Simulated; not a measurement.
# F6SiBa, PBE: a self-consistent calculation at fixed positions

Program: an electronic-structure code (development build), plane waves with its own PAW datasets. The cell is strained, with displaced atoms. It was generated, and needn't be a real material.

## Input

Lengths are in Å, energies in eV and positions fractional. Keys for the starting density, mixing and convergence are left out.

```yaml
crystal:
  lattice:
    - [3.662062, 2.104602, 2.400998]
    - [-3.68006, 2.128493, 2.407461]
    - [0.011691, -4.194711, 2.370172]
  atoms:
    - { symbol: F, position: [0.266814, 0.932142, 0.277594] }
    - { symbol: F, position: [0.247007, 0.27704, 0.887862] }
    - { symbol: F, position: [0.9374, 0.21725, 0.259661] }
    - { symbol: F, position: [0.741146, 0.080432, 0.739595] }
    - { symbol: F, position: [0.051053, 0.71574, 0.744498] }
    - { symbol: F, position: [0.723849, 0.703392, 0.081516] }
    - { symbol: Si, position: [0.9876, 0.983314, 0.971582] }
    - { symbol: Ba, position: [0.519154, 0.546857, 0.509884] }
kpoints:
  mp_grid: { grid: [4, 4, 4], shift: [0.5, 0.5, 0.5] }
magnetization:
  spin_polarized: false
scf:
  occupations: { method: fermi_dirac }
  lower_state_search: "off"
hamiltonian:
  pseudopotentials: { kind: paw }
  xc: pbe
basis:
  ecutwfc: 420
```

## Result

- Free energy: -11445.6707 eV per cell, -1430.7088 eV per atom (its zero depends on the PAW datasets)
- Energy extrapolated to zero smearing: -11445.6707 eV per cell
- Valence electrons: 56
- k-points at the start of the run: 32
- Spin: not polarised

Electrons near each atom are the smooth valence density's integral over a sphere (radii in Å: F 0.96, Si 1.40, Ba 1.40). The spheres may overlap, only waves up to 11 Å⁻¹ are summed, and the values aren't ionic charges.

| Atom | Electrons |
|---|---|
| F 1 | 6.71 |
| F 2 | 6.71 |
| F 3 | 6.76 |
| F 4 | 6.78 |
| F 5 | 6.79 |
| F 6 | 6.72 |
| Si 7 | 5.94 |
| Ba 8 | 7.33 |

Long-wave Fourier components of the smooth valence density, as the integral over the cell of the density times exp(-iG·r), in electrons:

| h k l | d, Å | Re | Im |
|---|---|---|---|
| 0 1 0 | 4.779 | 4.63 | 1.30 |
| 1 0 0 | 4.756 | 5.96 | 1.23 |
| 0 0 1 | 4.715 | 4.28 | 1.72 |
| 1 -1 0 | 3.671 | 7.41 | 1.80 |
| 0 1 -1 | 3.661 | 1.89 | 1.71 |
| 1 0 -1 | 3.640 | 5.62 | -0.20 |
| 1 1 0 | 3.134 | 1.64 | -2.36 |
| 1 0 1 | 3.117 | 2.55 | 1.59 |
| 0 1 1 | 3.117 | 1.19 | -2.99 |
| 1 -1 1 | 2.902 | 6.72 | -0.74 |
| 1 1 -1 | 2.900 | 10.1 | 3.24 |
| 1 -1 -1 | 2.891 | 7.17 | 0.64 |
| 1 1 1 | 2.393 | -28.2 | -2.19 |
| 0 2 0 | 2.389 | -9.42 | -6.41 |

This state isn't known to be the ground state.
